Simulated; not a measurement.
# BSAu3, HSE06 with spin-orbit coupling: a self-consistent calculation at fixed positions

Program: an electronic-structure code (development build), plane waves with its own PAW datasets. The cell is a known structure type with other elements put in, at an estimated volume. It was generated, and needn't be a real material.

## Input

Lengths are in Å, energies in eV and positions fractional. Keys for the starting density, mixing and convergence are left out.

```yaml
crystal:
  lattice:
    - [4.269848, 0.0, 0.0]
    - [0.0, 4.269848, 0.0]
    - [0.0, 0.0, 4.269848]
  atoms:
    - { symbol: B, position: [0.5, 0.5, 0.5] }
    - { symbol: S, position: [0.0, 0.0, 0.0] }
    - { symbol: Au, position: [0.0, 0.5, 0.5] }
    - { symbol: Au, position: [0.5, 0.0, 0.5] }
    - { symbol: Au, position: [0.5, 0.5, 0.0] }
kpoints:
  mp_grid: { grid: [3, 3, 3], shift: [0, 0, 0] }
magnetization:
  noncollinear: true
  spin_orbit: true
scf:
  occupations: { method: cold, width: 0.2379 }
hamiltonian:
  pseudopotentials: { kind: paw_fr }
  xc: hse06
basis:
  ecutwfc: 420
```

## Result

The hybrid ran on the mesh above. Its free energy and density were then corrected to a 4×4×4 mesh, by adding the change that a PBE run showed between the two meshes.

- Free energy: -40551.4738 eV per cell, -8110.2948 eV per atom (its zero depends on the PAW datasets)
- Valence electrons: 66
- k-points at the start of the run: 4
- Spin: spinor wavefunctions, with every site's spin moment under 0.01 μB

Electrons near each atom are the smooth valence density's integral over a sphere (radii in Å: B 1.15, S 1.32, Au 1.40). The spheres may overlap, only waves up to 11 Å⁻¹ are summed, and the values aren't ionic charges.

| Atom | Electrons |
|---|---|
| B 1 | 3.40 |
| S 2 | 5.07 |
| Au 3 | 17.95 |
| Au 4 | 17.95 |
| Au 5 | 17.95 |

Long-wave Fourier components of the smooth valence density, as its integral over the cell times exp(-iG·r), in electrons:

| h k l | d, Å | Re | Im |
|---|---|---|---|
| 0 0 1 | 4.270 | -12.7 | 0.00 |
| 0 1 0 | 4.270 | -12.7 | 0.00 |
| 1 0 0 | 4.270 | -12.7 | 0.00 |
| 0 1 1 | 3.019 | -7.76 | 0.00 |
| 0 1 -1 | 3.019 | -7.76 | 0.00 |
| 1 0 1 | 3.019 | -7.76 | 0.00 |
| 1 0 -1 | 3.019 | -7.76 | 0.00 |
| 1 1 0 | 3.019 | -7.76 | 0.00 |
| 1 -1 0 | 3.019 | -7.76 | 0.00 |
| 1 1 1 | 2.465 | 29.3 | 0.00 |
| 1 1 -1 | 2.465 | 29.3 | 0.00 |
| 1 -1 1 | 2.465 | 29.3 | 0.00 |
| 1 -1 -1 | 2.465 | 29.3 | 0.00 |
| 0 0 2 | 2.135 | 25.1 | 0.00 |

This state isn't known to be the ground state.
